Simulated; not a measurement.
# B4Mo4Co4, LDA: a self-consistent calculation at fixed positions

Program: an electronic-structure code (development build), plane waves with its own PAW datasets. The cell is disordered. It was generated, and needn't be a real material.

## Input

Lengths are in Å, energies in eV and positions fractional. Keys for the starting density, mixing and convergence are left out.

```yaml
crystal:
  lattice:
    - [5.619724, -0.688418, 0.125925]
    - [0.282887, 5.751948, -0.736503]
    - [-0.046577, 1.25527, 4.24176]
  atoms:
    - { symbol: B, position: [0.933834, 0.518641, 0.558241] }
    - { symbol: B, position: [0.876577, 0.292305, 0.88562] }
    - { symbol: B, position: [0.107504, 0.090647, 0.324621] }
    - { symbol: B, position: [0.027207, 0.953673, 0.704333] }
    - { symbol: Mo, position: [0.31321, 0.665396, 0.676667] }
    - { symbol: Mo, position: [0.455489, 0.975361, 0.236306] }
    - { symbol: Mo, position: [0.340453, 0.204782, 0.721111] }
    - { symbol: Mo, position: [0.247951, 0.451557, 0.206007] }
    - { symbol: Co, position: [0.703456, 0.526944, 0.087362] }
    - { symbol: Co, position: [0.758342, 0.219423, 0.465148] }
    - { symbol: Co, position: [0.8491, 0.833649, 0.331016] }
    - { symbol: Co, position: [0.679163, 0.888527, 0.806006] }
kpoints:
  mp_grid: { grid: [3, 3, 4], shift: [0.0, 0.5, 0.0] }
magnetization:
  spin_polarized: false
scf:
  occupations: { method: methfessel_paxton, width: 0.0609 }
  lower_state_search: "off"
hamiltonian:
  pseudopotentials: { kind: paw }
  xc: lda
basis:
  ecutwfc: 420
```

## Result

- Free energy: -40214.9044 eV per cell, -3351.2420 eV per atom (its zero depends on the PAW datasets)
- Energy extrapolated to zero smearing: -40214.9040 eV per cell
- Valence electrons: 136
- k-points at the start of the run: 19
- Spin: not polarised

Electrons near each atom are the smooth valence density's integral over a sphere (radii in Å: B 1.15, Mo 1.40, Co 1.39). The spheres may overlap, only waves up to 11 Å⁻¹ are summed, and the values aren't ionic charges.

| Atom | Electrons |
|---|---|
| B 1 | 2.88 |
| B 2 | 2.67 |
| B 3 | 3.16 |
| B 4 | 2.95 |
| Mo 5 | 13.00 |
| Mo 6 | 13.02 |
| Mo 7 | 12.96 |
| Mo 8 | 12.94 |
| Co 9 | 16.95 |
| Co 10 | 17.41 |
| Co 11 | 17.35 |
| Co 12 | 17.38 |

Long-wave Fourier components of the smooth valence density, as the integral over the cell of the density times exp(-iG·r), in electrons:

| h k l | d, Å | Re | Im |
|---|---|---|---|
| 0 1 0 | 5.717 | 6.39 | 5.34 |
| 1 0 0 | 5.647 | -15.0 | 22.2 |
| 0 0 1 | 4.367 | -8.62 | -8.43 |
| 1 -1 0 | 4.171 | 4.32 | 10.8 |
| 1 1 0 | 3.880 | -12.8 | 12.0 |
| 0 1 1 | 3.769 | -13.5 | 16.3 |
| 1 0 -1 | 3.475 | -19.6 | 8.00 |
| 1 0 1 | 3.435 | 0.06 | -8.24 |
| 0 1 -1 | 3.233 | -13.4 | 1.29 |
| 1 -1 -1 | 3.222 | 23.8 | -3.21 |
| 1 1 1 | 3.054 | -15.3 | -15.4 |
| 0 2 0 | 2.858 | 1.26 | 10.1 |
| 1 -1 1 | 2.845 | 0.65 | -9.39 |
| 2 0 0 | 2.823 | -41.0 | 12.4 |

This state isn't known to be the ground state. Spin polarisation was switched off, and a magnetic state may lie much lower.
